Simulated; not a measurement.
# SeEu, CAM-B3LYP: a self-consistent calculation at fixed positions

Program: an electronic-structure code (development build), plane waves with its own PAW datasets. The cell is a known structure type with other elements put in, at an estimated volume. It was generated, and needn't be a real material.

## Input

Lengths are in Å, energies in eV and positions fractional. Keys for the starting density, mixing and convergence are left out.

```yaml
crystal:
  lattice:
    - [0.0, 2.964938, 2.964938]
    - [2.964938, 0.0, 2.964938]
    - [2.964938, 2.964938, 0.0]
  atoms:
    - { symbol: Se, position: [0.5, 0.5, 0.5] }
    - { symbol: Eu, position: [0.0, 0.0, 0.0], spin: 7.0 }
kpoints:
  mp_grid: { grid: [5, 5, 5], shift: [0, 0, 0] }
magnetization:
  spin_polarized: true
scf:
  occupations: { method: fermi_dirac }
hamiltonian:
  pseudopotentials: { kind: paw }
  xc: cam_b3lyp
basis:
  ecutwfc: 420
```

## Result

- Free energy: -14277.5531 eV per cell, -7138.7766 eV per atom (its zero depends on the PAW datasets)
- Energy extrapolated to zero smearing: -14277.5531 eV per cell
- Valence electrons: 33
- k-points at the start of the run: 10
- Spin: collinear
- Total spin moment of the cell: about 7.0 μB

Electrons near each atom are the smooth valence density's integral over a sphere (radii in Å: Se 1.40, Eu 1.40). The spheres may overlap, only waves up to 11 Å⁻¹ are summed, and the values aren't ionic charges. The spin moments are the program's own, from other spheres that don't overlap.

| Atom | Electrons | Spin moment, μB |
|---|---|---|
| Se 1 | 15.32 | -0.04 |
| Eu 2 | 14.87 | 6.88 |

Long-wave Fourier components of the smooth valence density, as its integral over the cell times exp(-iG·r), in electrons:

| h k l | d, Å | Re | Im |
|---|---|---|---|
| 0 0 1 | 3.424 | -1.03 | 0.00 |
| 0 1 0 | 3.424 | -1.03 | 0.00 |
| 1 0 0 | 3.424 | -1.03 | 0.00 |
| 1 1 1 | 3.424 | -1.03 | 0.00 |
| 0 1 1 | 2.965 | 20.7 | 0.00 |
| 1 0 1 | 2.965 | 20.7 | 0.00 |
| 1 1 0 | 2.965 | 20.7 | 0.00 |
| 0 1 -1 | 2.096 | 14.7 | 0.00 |
| 1 0 -1 | 2.096 | 14.7 | 0.00 |
| 1 1 2 | 2.096 | 14.7 | 0.00 |
| 1 2 1 | 2.096 | 14.7 | 0.00 |
| 1 -1 0 | 2.096 | 14.7 | 0.00 |
| 2 1 1 | 2.096 | 14.7 | 0.00 |
| 0 1 2 | 1.788 | -1.84 | 0.00 |

This state isn't known to be the ground state.
